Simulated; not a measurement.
# Ba2Si4Te4, HSE06: a self-consistent calculation at fixed positions

Program: an electronic-structure code (development build), plane waves with its own PAW datasets. The cell is a known structure type with other elements put in, at an estimated volume. It was generated, and needn't be a real material.

## Input

Lengths are in Å, energies in eV and positions fractional. Keys for the starting density, mixing and convergence are left out.

```yaml
crystal:
  lattice:
    - [0.0, 4.640033, 0.0]
    - [5.857676, -2.320016, 0.0]
    - [-0.542015, 2.320016, -9.769896]
  atoms:
    - { symbol: Ba, position: [0.2715, 0.9142, 0.3712] }
    - { symbol: Ba, position: [0.7285, 0.0858, 0.6288] }
    - { symbol: Si, position: [0.3537, 0.2705, 0.5631] }
    - { symbol: Si, position: [0.6463, 0.7295, 0.4369] }
    - { symbol: Si, position: [0.4951, 0.867, 0.8768] }
    - { symbol: Si, position: [0.5049, 0.133, 0.1232] }
    - { symbol: Te, position: [0.99902, 0.67164, 0.6736] }
    - { symbol: Te, position: [0.00098, 0.32836, 0.3264] }
    - { symbol: Te, position: [0.18866, 0.26872, 0.8914] }
    - { symbol: Te, position: [0.81134, 0.73128, 0.1086] }
kpoints:
  mp_grid: { grid: [3, 2, 1], shift: [0, 0, 0] }
magnetization:
  spin_polarized: false
scf:
  occupations: { method: fermi_dirac }
hamiltonian:
  pseudopotentials: { kind: paw }
  xc: hse06
basis:
  ecutwfc: 420
```

## Result

The hybrid ran on the mesh above. Its free energy and density were then corrected to a 4×3×2 mesh, by adding the change that a PBE run showed between the two meshes.

- Free energy: -42384.0402 eV per cell, -4238.4040 eV per atom (its zero depends on the PAW datasets)
- Valence electrons: 100
- k-points at the start of the run: 4
- Spin: not polarised

Electrons near each atom are the smooth valence density's integral over a sphere (radii in Å: Ba 1.40, Si 1.40, Te 1.40). The spheres may overlap, only waves up to 11 Å⁻¹ are summed, and the values aren't ionic charges.

| Atom | Electrons |
|---|---|
| Ba 1 | 7.72 |
| Ba 2 | 7.72 |
| Si 3 | 3.18 |
| Si 4 | 3.18 |
| Si 5 | 2.74 |
| Si 6 | 2.74 |
| Te 7 | 14.02 |
| Te 8 | 14.02 |
| Te 9 | 13.94 |
| Te 10 | 13.94 |

Long-wave Fourier components of the smooth valence density, as its integral over the cell times exp(-iG·r), in electrons:

| h k l | d, Å | Re | Im |
|---|---|---|---|
| 0 0 1 | 9.770 | -4.26 | 0.00 |
| 0 1 0 | 5.849 | -0.58 | 0.00 |
| 0 1 -1 | 5.145 | -1.90 | 0.00 |
| 0 1 1 | 4.900 | -1.32 | 0.00 |
| 0 0 2 | 4.885 | -6.48 | 0.00 |
| 1 0 0 | 4.230 | 24.9 | 0.00 |
| 1 -1 1 | 4.230 | 24.9 | 0.00 |
| 1 -1 0 | 4.194 | 3.61 | 0.00 |
| 1 0 1 | 4.194 | 3.60 | 0.00 |
| 0 1 -2 | 3.856 | -23.3 | 0.00 |
| 0 1 2 | 3.651 | 32.4 | 0.00 |
| 1 0 -1 | 3.630 | -10.3 | 0.00 |
| 1 -1 2 | 3.630 | -10.3 | 0.00 |
| 1 -1 -1 | 3.563 | 14.8 | 0.00 |

This state isn't known to be the ground state.
